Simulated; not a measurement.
# Au4Zn4, PBE: a self-consistent calculation at fixed positions

Program: an electronic-structure code (development build), plane waves with its own PAW datasets. The cell is strained, with displaced atoms. It was generated, and needn't be a real material.

## Input

Lengths are in Å, energies in eV and positions fractional. Keys for the starting density, mixing and convergence are left out.

```yaml
crystal:
  lattice:
    - [6.267962, 0.001547, -0.001469]
    - [0.001547, 6.285989, -0.009847]
    - [-0.000735, -0.004923, 3.141257]
  atoms:
    - { symbol: Au, position: [0.008342, 0.007887, 0.015381] }
    - { symbol: Au, position: [0.003696, 0.496513, 0.014704] }
    - { symbol: Au, position: [0.482053, 0.991916, 0.976746] }
    - { symbol: Au, position: [0.5006, 0.51059, 0.995506] }
    - { symbol: Zn, position: [0.259565, 0.232985, 0.499918] }
    - { symbol: Zn, position: [0.247152, 0.756311, 0.530107] }
    - { symbol: Zn, position: [0.729466, 0.249299, 0.51812] }
    - { symbol: Zn, position: [0.759677, 0.751891, 0.483752] }
kpoints:
  mp_grid: { grid: [3, 3, 6], shift: [0.5, 0.5, 0.0] }
magnetization:
  spin_polarized: false
scf:
  occupations: { method: fermi_dirac }
  lower_state_search: "off"
hamiltonian:
  pseudopotentials: { kind: paw }
  xc: pbe
basis:
  ecutwfc: 420
```

## Result

- Free energy: -65874.8616 eV per cell, -8234.3577 eV per atom (its zero depends on the PAW datasets)
- Energy extrapolated to zero smearing: -65874.8303 eV per cell
- Valence electrons: 124
- k-points at the start of the run: 28
- Spin: not polarised

Electrons near each atom are the smooth valence density's integral over a sphere (radii in Å: Au 1.40, Zn 1.40). The spheres may overlap, only waves up to 11 Å⁻¹ are summed, and the values aren't ionic charges.

| Atom | Electrons |
|---|---|
| Au 1 | 17.97 |
| Au 2 | 17.89 |
| Au 3 | 18.02 |
| Au 4 | 17.94 |
| Zn 5 | 11.48 |
| Zn 6 | 11.52 |
| Zn 7 | 11.35 |
| Zn 8 | 11.39 |

Long-wave Fourier components of the smooth valence density, as its integral over the cell times exp(-iG·r), in electrons:

| h k l | d, Å | Re | Im |
|---|---|---|---|
| 0 1 0 | 6.286 | 1.76 | 0.83 |
| 1 0 0 | 6.268 | -1.11 | -3.20 |
| 1 1 0 | 4.440 | 0.03 | -3.65 |
| 1 -1 0 | 4.437 | -0.04 | -3.32 |
| 0 2 0 | 3.143 | 14.2 | -2.09 |
| 0 0 1 | 3.141 | 14.2 | 1.55 |
| 2 0 0 | 3.134 | 14.2 | 0.36 |
| 0 1 -1 | 2.813 | -1.49 | -0.71 |
| 1 2 0 | 2.810 | -0.09 | -2.28 |
| 1 -2 0 | 2.809 | 2.14 | -2.04 |
| 1 0 -1 | 2.809 | -0.56 | 2.16 |
| 1 0 1 | 2.808 | 2.52 | -6.14 |
| 0 1 1 | 2.806 | -1.40 | 1.90 |
| 2 1 0 | 2.805 | -3.64 | 2.19 |

This state isn't known to be the ground state.
